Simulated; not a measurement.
# Lu2Sn2Al, r2SCAN: a self-consistent calculation at fixed positions

Program: an electronic-structure code (development build), plane waves with its own PAW datasets. The cell is a known structure type with other elements put in, then strained and with its atoms displaced. It was generated, and needn't be a real material.

## Input

Lengths are in Å, energies in eV and positions fractional. Keys for the starting density, mixing and convergence are left out.

```yaml
crystal:
  lattice:
    - [-0.069282, -0.030437, 4.372743]
    - [4.493976, -2.982439, 2.135042]
    - [4.750588, 3.260886, -2.280775]
  atoms:
    - { symbol: Lu, position: [0.502494, 0.71575, 0.716556] }
    - { symbol: Lu, position: [0.49464, 0.275004, 0.310137] }
    - { symbol: Sn, position: [0.774912, 0.703053, 0.284189] }
    - { symbol: Sn, position: [0.19513, 0.296131, 0.702473] }
    - { symbol: Al, position: [0.968007, 0.994954, 0.958918] }
kpoints:
  mp_grid: { grid: [5, 4, 4], shift: [0.5, 0.0, 0.0] }
magnetization:
  spin_polarized: false
scf:
  occupations: { method: gaussian, width: 0.075 }
  lower_state_search: "off"
hamiltonian:
  pseudopotentials: { kind: paw }
  xc: r2scan
basis:
  ecutwfc: 500
```

## Result

- Free energy: -42106.8585 eV per cell, -8421.3717 eV per atom (its zero depends on the PAW datasets)
- Energy extrapolated to zero smearing: -42106.8549 eV per cell
- Valence electrons: 81
- k-points at the start of the run: 42
- Spin: not polarised

Electrons near each atom are the smooth valence density's integral over a sphere (radii in Å: Lu 1.40, Sn 1.40, Al 1.40). The spheres may overlap, only waves up to 11 Å⁻¹ are summed, and the values aren't ionic charges.

| Atom | Electrons |
|---|---|
| Lu 1 | 22.77 |
| Lu 2 | 22.75 |
| Sn 3 | 12.50 |
| Sn 4 | 12.54 |
| Al 5 | 1.91 |

Long-wave Fourier components of the smooth valence density, as its integral over the cell times exp(-iG·r), in electrons:

| h k l | d, Å | Re | Im |
|---|---|---|---|
| 0 0 1 | 5.298 | -16.6 | 1.28 |
| 0 1 0 | 5.012 | -12.7 | -0.16 |
| 0 1 1 | 4.614 | -13.7 | 3.43 |
| 1 0 -1 | 3.998 | -6.65 | 0.02 |
| 1 1 0 | 3.904 | -12.4 | -1.40 |
| 1 1 -1 | 3.594 | -30.6 | -4.27 |
| 1 0 0 | 3.552 | -31.9 | 0.31 |
| 0 1 -1 | 3.102 | 20.6 | 4.35 |
| 1 0 -2 | 2.922 | 31.7 | 4.77 |
| 1 1 1 | 2.827 | 33.1 | -0.76 |
| 0 1 2 | 2.824 | 19.7 | -3.33 |
| 1 -1 -1 | 2.803 | 33.2 | 2.00 |
| 1 2 0 | 2.756 | 35.6 | 2.61 |
| 0 2 1 | 2.693 | 15.1 | -0.68 |

This state isn't known to be the ground state.
